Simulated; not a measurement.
# Ba2Co2S4, r2SCAN: a self-consistent calculation at fixed positions

Program: an electronic-structure code (development build), plane waves with its own PAW datasets. The cell matches entry 1005029 of the Crystallography Open Database, at 0.968 times its volume per atom.

## Input

Lengths are in Å, energies in eV and positions fractional. Keys for the starting density, mixing and convergence are left out.

```yaml
crystal:
  lattice:
    - [4.51801809, 0.0, 0.0]
    - [0.0, 4.51801809, 0.0]
    - [0.0, 0.0, 8.84415888]
  atoms:
    - { symbol: Ba, position: [0.25, 0.25, 0.6975] }
    - { symbol: Ba, position: [0.75, 0.75, 0.3025] }
    - { symbol: Co, position: [0.25, 0.25, 0.0933], spin: 3.0 }
    - { symbol: Co, position: [0.75, 0.75, 0.9067], spin: 3.0 }
    - { symbol: S, position: [0.25, 0.25, 0.3488] }
    - { symbol: S, position: [0.75, 0.75, 0.6512] }
    - { symbol: S, position: [0.75, 0.25, 0.0] }
    - { symbol: S, position: [0.25, 0.75, 0.0] }
kpoints:
  mp_grid: { grid: [4, 4, 2], shift: [0.0, 0.0, 0.5] }
magnetization:
  spin_polarized: true
scf:
  occupations: { method: fermi_dirac, width: 0.0132 }
hamiltonian:
  pseudopotentials: { kind: paw }
  xc: r2scan
basis:
  ecutwfc: 500
```

## Result

- Free energy: -25826.3769 eV per cell, -3228.2971 eV per atom (its zero depends on the PAW datasets)
- Energy extrapolated to zero smearing: -25826.3768 eV per cell
- Valence electrons: 78
- k-points at the start of the run: 16 (the crystal's symmetry wasn't imposed)
- Spin: collinear
- Total spin moment of the cell: about 4.3 μB

Electrons near each atom are the smooth valence density's integral over a sphere (radii in Å: Ba 1.40, Co 1.39, S 1.32). The spheres may overlap, only waves up to 11 Å⁻¹ are summed, and the values aren't ionic charges. The spin moments are the program's own, from other spheres that don't overlap.

| Atom | Electrons | Spin moment, μB |
|---|---|---|
| Ba 1 | 7.35 | 0.01 |
| Ba 2 | 7.35 | 0.01 |
| Co 3 | 16.61 | 1.83 |
| Co 4 | 16.61 | 1.83 |
| S 5 | 5.40 | 0.08 |
| S 6 | 5.40 | 0.08 |
| S 7 | 5.44 | 0.02 |
| S 8 | 5.44 | 0.02 |

Long-wave Fourier components of the smooth valence density, as its integral over the cell times exp(-iG·r), in electrons:

| h k l | d, Å | Re | Im |
|---|---|---|---|
| 0 0 1 | 8.844 | 26.1 | 0.00 |
| 0 0 2 | 4.422 | 7.70 | 0.00 |
| 0 1 1 | 4.023 | -12.2 | 0.00 |
| 0 1 -1 | 4.023 | 12.2 | 0.00 |
| 1 0 1 | 4.023 | -12.2 | 0.00 |
| 1 0 -1 | 4.023 | 12.2 | 0.00 |
| 1 1 0 | 3.195 | -33.5 | 0.00 |
| 1 -1 0 | 3.195 | 33.5 | 0.00 |
| 0 1 2 | 3.160 | -22.7 | 0.00 |
| 0 1 -2 | 3.160 | 22.7 | 0.00 |
| 1 0 2 | 3.160 | -22.7 | 0.00 |
| 1 0 -2 | 3.160 | 22.7 | 0.00 |
| 1 1 1 | 3.005 | -10.2 | 0.00 |
| 1 1 -1 | 3.005 | -10.2 | 0.00 |

This state isn't known to be the ground state.
